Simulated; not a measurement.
# AgBr, r2SCAN: a self-consistent calculation at fixed positions

Program: an electronic-structure code (development build), plane waves with its own PAW datasets. The cell is a known structure type with other elements put in, at an estimated volume. It was generated, and needn't be a real material.

## Input

Lengths are in Å, energies in eV and positions fractional. Keys for the starting density, mixing and convergence are left out.

```yaml
crystal:
  lattice:
    - [3.768262, 0.0, 0.0]
    - [0.0, 3.768262, 0.0]
    - [0.0, 0.0, 3.768262]
  atoms:
    - { symbol: Ag, position: [0.0, 0.0, 0.0] }
    - { symbol: Br, position: [0.5, 0.5, 0.5] }
kpoints:
  mp_grid: { grid: [5, 5, 5], shift: [0.0, 0.0, 0.0] }
magnetization:
  spin_polarized: false
scf:
  occupations: { method: fermi_dirac }
  lower_state_search: "off"
hamiltonian:
  pseudopotentials: { kind: paw }
  xc: r2scan
basis:
  ecutwfc: 500
```

## Result

- Free energy: -10397.1920 eV per cell, -5198.5960 eV per atom (its zero depends on the PAW datasets)
- Energy extrapolated to zero smearing: -10397.1913 eV per cell
- Valence electrons: 26
- k-points at the start of the run: 10
- Spin: not polarised

Electrons near each atom are the smooth valence density's integral over a sphere (radii in Å: Ag 1.40, Br 1.40). The spheres may overlap, only waves up to 11 Å⁻¹ are summed, and the values aren't ionic charges.

| Atom | Electrons |
|---|---|
| Ag 1 | 17.70 |
| Br 2 | 6.02 |

Long-wave Fourier components of the smooth valence density, as the integral over the cell of the density times exp(-iG·r), in electrons:

| h k l | d, Å | Re | Im |
|---|---|---|---|
| 0 0 1 | 3.768 | 10.4 | 0.00 |
| 0 1 0 | 3.768 | 10.4 | 0.00 |
| 1 0 0 | 3.768 | 10.4 | 0.00 |
| 0 1 1 | 2.665 | 13.8 | 0.00 |
| 0 1 -1 | 2.665 | 13.8 | 0.00 |
| 1 0 1 | 2.665 | 13.8 | 0.00 |
| 1 0 -1 | 2.665 | 13.8 | 0.00 |
| 1 1 0 | 2.665 | 13.8 | 0.00 |
| 1 -1 0 | 2.665 | 13.8 | 0.00 |
| 1 1 1 | 2.176 | 8.36 | 0.00 |
| 1 1 -1 | 2.176 | 8.36 | 0.00 |
| 1 -1 1 | 2.176 | 8.36 | 0.00 |
| 1 -1 -1 | 2.176 | 8.36 | 0.00 |
| 0 0 2 | 1.884 | 8.30 | 0.00 |

This state isn't known to be the ground state.
